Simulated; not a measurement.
# Se8Ga2Sc3W, a composed functional: a self-consistent calculation at fixed positions

Program: an electronic-structure code (development build), plane waves with its own PAW datasets. The cell is a known structure type with other elements put in, at an estimated volume. It was generated, and needn't be a real material.

## Input

Lengths are in Å, energies in eV and positions fractional. Keys for the starting density, mixing and convergence are left out.

```yaml
crystal:
  lattice:
    - [7.935318, 0.0, 0.0]
    - [-3.967659, 6.872188, 0.0]
    - [0.0, 0.0, 6.395553]
  atoms:
    - { symbol: Se, position: [0.33333, 0.66667, 0.76685] }
    - { symbol: Se, position: [0.66667, 0.33333, 0.23315] }
    - { symbol: Se, position: [0.65026, 0.82513, 0.23565] }
    - { symbol: Se, position: [0.17487, 0.82513, 0.23565] }
    - { symbol: Se, position: [0.17487, 0.34974, 0.23565] }
    - { symbol: Se, position: [0.82513, 0.65026, 0.76435] }
    - { symbol: Se, position: [0.82513, 0.17487, 0.76435] }
    - { symbol: Se, position: [0.34974, 0.17487, 0.76435] }
    - { symbol: Ga, position: [0.33333, 0.66667, 0.39265] }
    - { symbol: Ga, position: [0.66667, 0.33333, 0.60735] }
    - { symbol: Sc, position: [0.5, 0.0, 0.0] }
    - { symbol: Sc, position: [0.0, 0.5, 0.0] }
    - { symbol: Sc, position: [0.5, 0.5, 0.0] }
    - { symbol: W, position: [0.0, 0.0, 0.5] }
kpoints:
  mp_grid: { grid: [3, 3, 3], shift: [0.0, 0.0, 0.5] }
magnetization:
  spin_polarized: false
scf:
  occupations: { method: cold, width: 0.1548 }
  lower_state_search: "off"
hamiltonian:
  pseudopotentials: { kind: paw }
  xc: { exchange: { b88: 0.82, rpbe: 0.18 }, correlation: lda }
basis:
  ecutwfc: 420
```

## Result

- Free energy: -68797.9396 eV per cell, -4914.1385 eV per atom (its zero depends on the PAW datasets)
- Energy extrapolated to zero smearing: -68797.9206 eV per cell
- Valence electrons: 201
- k-points at the start of the run: 7
- Spin: not polarised

Electrons near each atom are the smooth valence density's integral over a sphere (radii in Å: Se 1.40, Ga 1.40, Sc 1.40, W 1.40). The spheres may overlap, only waves up to 11 Å⁻¹ are summed, and the values aren't ionic charges.

| Atom | Electrons |
|---|---|
| Se 1 | 15.21 |
| Se 2 | 15.21 |
| Se 3 | 15.16 |
| Se 4 | 15.16 |
| Se 5 | 15.16 |
| Se 6 | 15.16 |
| Se 7 | 15.16 |
| Se 8 | 15.16 |
| Ga 9 | 12.26 |
| Ga 10 | 12.26 |
| Sc 11 | 9.57 |
| Sc 12 | 9.57 |
| Sc 13 | 9.57 |
| W 14 | 11.91 |

Long-wave Fourier components of the smooth valence density, as its integral over the cell times exp(-iG·r), in electrons:

| h k l | d, Å | Re | Im |
|---|---|---|---|
| 0 1 0 | 6.872 | -14.5 | 0.00 |
| 1 0 0 | 6.872 | -14.5 | 0.00 |
| 1 -1 0 | 6.872 | -14.5 | 0.00 |
| 0 0 1 | 6.396 | 8.90 | 0.00 |
| 0 1 1 | 4.682 | 3.62 | 0.00 |
| 0 1 -1 | 4.682 | -25.5 | 0.00 |
| 1 0 1 | 4.682 | -25.5 | 0.00 |
| 1 0 -1 | 4.682 | 3.62 | 0.00 |
| 1 -1 1 | 4.682 | 3.62 | 0.00 |
| 1 -1 -1 | 4.682 | -25.5 | 0.00 |
| 1 1 0 | 3.968 | 22.8 | 0.00 |
| 1 -2 0 | 3.968 | 22.8 | 0.00 |
| 2 -1 0 | 3.968 | 22.8 | 0.00 |
| 0 2 0 | 3.436 | -27.4 | 0.00 |

This state isn't known to be the ground state.
